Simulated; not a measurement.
# Cl2O8Cu6, PBE +U: a self-consistent calculation at fixed positions

Program: an electronic-structure code (development build), plane waves with its own PAW datasets. The cell is disordered. It was generated, and needn't be a real material.

## Input

Lengths are in Å, energies in eV and positions fractional. Keys for the starting density, mixing and convergence are left out.

```yaml
crystal:
  lattice:
    - [5.580371, -0.136641, -0.376867]
    - [0.912104, 6.633671, 0.554511]
    - [1.429748, -0.802246, 5.384482]
  atoms:
    - { symbol: Cl, position: [0.564449, 0.561112, 0.204374] }
    - { symbol: Cl, position: [0.652163, 0.264016, 0.671088] }
    - { symbol: O, position: [0.336171, 0.827837, 0.884195] }
    - { symbol: O, position: [0.451071, 0.011608, 0.652143] }
    - { symbol: O, position: [0.96431, 0.014748, 0.657015] }
    - { symbol: O, position: [0.954752, 0.166201, 0.380104] }
    - { symbol: Cu, position: [0.316495, 0.913018, 0.30214], spin: 1.0 }
    - { symbol: Cu, position: [0.145484, 0.561123, 0.066412], spin: 1.0 }
    - { symbol: O, position: [0.731241, 0.151367, 0.165682] }
    - { symbol: O, position: [0.462035, 0.292205, 0.368566] }
    - { symbol: O, position: [0.444249, 0.553116, 0.68442] }
    - { symbol: O, position: [0.546235, 0.055303, 0.952376] }
    - { symbol: Cu, position: [0.809045, 0.851383, 0.353981], spin: 1.0 }
    - { symbol: Cu, position: [0.132741, 0.153851, 0.964663], spin: 1.0 }
    - { symbol: Cu, position: [0.086032, 0.421749, 0.599696], spin: 1.0 }
    - { symbol: Cu, position: [0.774256, 0.745867, 0.837545], spin: 1.0 }
kpoints:
  mp_grid: { grid: [4, 3, 3], shift: [0.5, 0.0, 0.0] }
magnetization:
  spin_polarized: true
scf:
  occupations: { method: fermi_dirac }
  lower_state_search: "off"
hamiltonian:
  pseudopotentials: { kind: paw }
  xc: pbe
  hubbard:
    projectors: all-electron-ortho-atomic
    sites: [{ species: Cu, l: d, u_eff: 1.5 }]
basis:
  ecutwfc: 420
```

## Result

- Free energy: -46413.9855 eV per cell, -2900.8741 eV per atom (its zero depends on the PAW datasets)
- Energy extrapolated to zero smearing: -46413.8272 eV per cell
- Valence electrons: 176
- k-points at the start of the run: 18
- Spin: collinear, with every site's spin moment under 0.01 μB

Electrons near each atom are the smooth valence density's integral over a sphere (radii in Å: Cl 1.28, O 0.95, Cu 1.40). The spheres may overlap, only waves up to 11 Å⁻¹ are summed, and the values aren't ionic charges.

| Atom | Electrons |
|---|---|
| Cl 1 | 6.11 |
| Cl 2 | 6.04 |
| O 3 | 5.30 |
| O 4 | 5.34 |
| O 5 | 5.34 |
| O 6 | 5.35 |
| Cu 7 | 18.04 |
| Cu 8 | 18.04 |
| O 9 | 5.30 |
| O 10 | 5.32 |
| O 11 | 5.30 |
| O 12 | 5.34 |
| Cu 13 | 18.08 |
| Cu 14 | 18.08 |
| Cu 15 | 18.05 |
| Cu 16 | 18.05 |

Long-wave Fourier components of the smooth valence density, as its integral over the cell times exp(-iG·r), in electrons:

| h k l | d, Å | Re | Im |
|---|---|---|---|
| 0 1 0 | 6.673 | 15.5 | 10.5 |
| 0 0 1 | 5.517 | 6.64 | -2.06 |
| 1 0 0 | 5.455 | 16.8 | -11.1 |
| 1 1 0 | 4.479 | -28.6 | 2.44 |
| 0 1 -1 | 4.358 | -8.86 | 19.4 |
| 1 0 1 | 4.327 | -2.99 | -7.12 |
| 0 1 1 | 4.154 | 5.10 | -8.78 |
| 1 -1 0 | 4.007 | 6.52 | 18.9 |
| 1 1 1 | 3.719 | 0.79 | -21.8 |
| 1 -1 1 | 3.548 | -5.39 | 8.75 |
| 1 0 -1 | 3.546 | 9.04 | -17.2 |
| 0 2 0 | 3.337 | 6.28 | 3.53 |
| 1 1 -1 | 3.277 | -8.07 | 11.6 |
| 1 -1 -1 | 3.004 | 6.93 | -12.8 |

This state isn't known to be the ground state.
